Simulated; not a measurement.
# Er2Ge2Ti2, PBE0: a self-consistent calculation at fixed positions

Program: an electronic-structure code (development build), plane waves with its own PAW datasets. The cell matches entry 1526900 of the Crystallography Open Database, at 0.983 times its volume per atom.

## Input

Lengths are in Å, energies in eV and positions fractional. Keys for the starting density, mixing and convergence are left out.

```yaml
crystal:
  lattice:
    - [3.978415, 0.0, 0.0]
    - [0.0, 3.978415, 0.0]
    - [0.0, 0.0, 7.479539]
  atoms:
    - { symbol: Er, position: [0.25, 0.25, 0.657] }
    - { symbol: Er, position: [0.75, 0.75, 0.343] }
    - { symbol: Ge, position: [0.25, 0.25, 0.254] }
    - { symbol: Ge, position: [0.75, 0.75, 0.746] }
    - { symbol: Ti, position: [0.75, 0.25, 0.0] }
    - { symbol: Ti, position: [0.25, 0.75, 0.0] }
kpoints:
  mp_grid: { grid: [3, 3, 1], shift: [0, 0, 0] }
magnetization:
  spin_polarized: false
scf:
  occupations: { method: fermi_dirac }
hamiltonian:
  pseudopotentials: { kind: paw }
  xc: pbe0
basis:
  ecutwfc: 420
```

## Result

The hybrid ran on the mesh above. Its free energy and density were then corrected to a 5×5×3 mesh, by adding the change that a PBE run showed between the two meshes.

- Free energy: -37756.9533 eV per cell, -6292.8255 eV per atom (its zero depends on the PAW datasets)
- Valence electrons: 96
- Spin: not polarised

Electrons near each atom are the smooth valence density's integral over a sphere (radii in Å: Er 1.40, Ge 1.40, Ti 1.40). The spheres may overlap, only waves up to 11 Å⁻¹ are summed, and the values aren't ionic charges.

| Atom | Electrons |
|---|---|
| Er 1 | 20.13 |
| Er 2 | 20.13 |
| Ge 3 | 13.25 |
| Ge 4 | 13.25 |
| Ti 5 | 10.86 |
| Ti 6 | 10.86 |

Long-wave Fourier components of the smooth valence density, as its integral over the cell times exp(-iG·r), in electrons:

| h k l | d, Å | Re | Im |
|---|---|---|---|
| 0 0 1 | 7.479 | -1.11 | 0.00 |
| 0 0 2 | 3.740 | -18.0 | 0.00 |
| 0 1 1 | 3.512 | 5.60 | 0.00 |
| 0 1 -1 | 3.512 | -5.60 | 0.00 |
| 1 0 1 | 3.512 | 5.60 | 0.00 |
| 1 0 -1 | 3.512 | -5.60 | 0.00 |
| 1 1 0 | 2.813 | -33.3 | 0.00 |
| 1 -1 0 | 2.813 | 33.1 | 0.00 |
| 0 1 2 | 2.725 | -24.1 | 0.00 |
| 0 1 -2 | 2.725 | 24.1 | 0.00 |
| 1 0 2 | 2.725 | -24.1 | 0.00 |
| 1 0 -2 | 2.725 | 24.1 | 0.00 |
| 1 1 1 | 2.633 | 28.0 | 0.00 |
| 1 1 -1 | 2.633 | 28.0 | 0.00 |

A later search on this cell and these settings reached a lower state, so the state above isn't the ground state.
